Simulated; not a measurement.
# ReTmO6Ba2, LDA: a self-consistent calculation at fixed positions

Program: an electronic-structure code (development build), plane waves with its own PAW datasets. The cell matches entry 1534226 of the Crystallography Open Database, at 1.007 times its volume per atom.

## Input

Lengths are in Å, energies in eV and positions fractional. Keys for the starting density, mixing and convergence are left out.

```yaml
crystal:
  lattice:
    - [0.0, 4.181194, 4.181194]
    - [4.181194, 0.0, 4.181194]
    - [4.181194, 4.181194, 0.0]
  atoms:
    - { symbol: Re, position: [0.0, 0.0, 0.0] }
    - { symbol: Tm, position: [0.5, 0.5, 0.5] }
    - { symbol: O, position: [0.75, 0.25, 0.25] }
    - { symbol: O, position: [0.25, 0.75, 0.25] }
    - { symbol: O, position: [0.25, 0.75, 0.75] }
    - { symbol: O, position: [0.75, 0.25, 0.75] }
    - { symbol: O, position: [0.25, 0.25, 0.75] }
    - { symbol: O, position: [0.75, 0.75, 0.25] }
    - { symbol: Ba, position: [0.25, 0.25, 0.25] }
    - { symbol: Ba, position: [0.75, 0.75, 0.75] }
kpoints:
  mp_grid: { grid: [4, 4, 4], shift: [0.0, 0.0, 0.0] }
magnetization:
  spin_polarized: false
scf:
  occupations: { method: fermi_dirac, width: 0.016 }
  lower_state_search: "off"
hamiltonian:
  pseudopotentials: { kind: paw }
  xc: lda
basis:
  ecutwfc: 420
```

## Result

- Free energy: -38190.6618 eV per cell, -3819.0662 eV per atom (its zero depends on the PAW datasets)
- Energy extrapolated to zero smearing: -38190.6583 eV per cell
- Valence electrons: 94
- k-points at the start of the run: 8
- Spin: not polarised

Electrons near each atom are the smooth valence density's integral over a sphere (radii in Å: Re 1.40, Tm 1.40, O 0.95, Ba 1.40). The spheres may overlap, only waves up to 11 Å⁻¹ are summed, and the values aren't ionic charges.

| Atom | Electrons |
|---|---|
| Re 1 | 13.64 |
| Tm 2 | 21.68 |
| O 3 | 5.64 |
| O 4 | 5.64 |
| O 5 | 5.64 |
| O 6 | 5.64 |
| O 7 | 5.64 |
| O 8 | 5.64 |
| Ba 9 | 7.33 |
| Ba 10 | 7.33 |

Long-wave Fourier components of the smooth valence density, as its integral over the cell times exp(-iG·r), in electrons:

| h k l | d, Å | Re | Im |
|---|---|---|---|
| 0 0 1 | 4.828 | -7.94 | 0.00 |
| 0 1 0 | 4.828 | -7.94 | 0.00 |
| 1 0 0 | 4.828 | -7.94 | 0.00 |
| 1 1 1 | 4.828 | -7.94 | 0.00 |
| 0 1 1 | 4.181 | 28.4 | 0.00 |
| 1 0 1 | 4.181 | 28.4 | 0.00 |
| 1 1 0 | 4.181 | 28.4 | 0.00 |
| 0 1 -1 | 2.957 | 21.3 | 0.00 |
| 1 0 -1 | 2.957 | 21.3 | 0.00 |
| 1 1 2 | 2.957 | 21.3 | 0.00 |
| 1 2 1 | 2.957 | 21.3 | 0.00 |
| 1 -1 0 | 2.957 | 21.3 | 0.00 |
| 2 1 1 | 2.957 | 21.3 | 0.00 |
| 0 1 2 | 2.521 | -7.50 | 0.00 |

This state isn't known to be the ground state.
